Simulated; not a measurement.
# Au2Hf, r2SCAN with spin-orbit coupling: a self-consistent calculation at fixed positions

Program: an electronic-structure code (development build), plane waves with its own PAW datasets. The cell is a known structure type with other elements put in, then strained and with its atoms displaced. It was generated, and needn't be a real material.

## Input

Lengths are in Å, energies in eV and positions fractional. Keys for the starting density, mixing and convergence are left out.

```yaml
crystal:
  lattice:
    - [3.66146, 0.00494, 0.021022]
    - [-1.826452, 3.155221, 0.028905]
    - [0.026791, 0.058005, 4.652702]
  atoms:
    - { symbol: Au, position: [0.341468, 0.684375, 0.501517] }
    - { symbol: Au, position: [0.673171, 0.34622, 0.493584] }
    - { symbol: Hf, position: [0.986087, 0.999493, 0.997983] }
kpoints:
  mp_grid: { grid: [6, 6, 4], shift: [0.0, 0.5, 0.5] }
magnetization:
  noncollinear: true
  spin_orbit: true
scf:
  occupations: { method: fermi_dirac }
hamiltonian:
  pseudopotentials: { kind: paw_fr }
  xc: r2scan
basis:
  ecutwfc: 500
```

## Result

- Free energy: -41975.7385 eV per cell, -13991.9128 eV per atom (its zero depends on the PAW datasets)
- Energy extrapolated to zero smearing: -41975.6776 eV per cell
- Valence electrons: 64
- k-points at the start of the run: 72
- Spin: spinor wavefunctions, with every site's spin moment under 0.01 μB

Electrons near each atom are the smooth valence density's integral over a sphere (radii in Å: Au 1.40, Hf 1.40). The spheres may overlap, only waves up to 11 Å⁻¹ are summed, and the values aren't ionic charges.

| Atom | Electrons |
|---|---|
| Au 1 | 19.65 |
| Au 2 | 19.65 |
| Hf 3 | 23.70 |

Long-wave Fourier components of the smooth valence density, as its integral over the cell times exp(-iG·r), in electrons:

| h k l | d, Å | Re | Im |
|---|---|---|---|
| 0 0 1 | 4.651 | -9.11 | -0.20 |
| 1 0 0 | 3.171 | 5.42 | 2.14 |
| 1 -1 0 | 3.164 | 5.32 | 0.88 |
| 0 1 0 | 3.157 | 5.96 | 1.21 |
| 1 0 1 | 2.648 | 26.6 | 1.25 |
| 0 1 1 | 2.643 | 25.3 | -0.52 |
| 1 -1 -1 | 2.619 | 26.4 | 1.50 |
| 1 -1 1 | 2.613 | 25.4 | 2.16 |
| 1 0 -1 | 2.593 | 25.2 | 0.56 |
| 0 1 -1 | 2.582 | 25.6 | -1.28 |
| 0 0 2 | 2.326 | 31.7 | 0.90 |
| 1 0 2 | 1.896 | 4.40 | 1.38 |
| 0 1 2 | 1.895 | 5.80 | 0.69 |
| 1 -1 -2 | 1.876 | 4.39 | 0.53 |

This state isn't known to be the ground state.
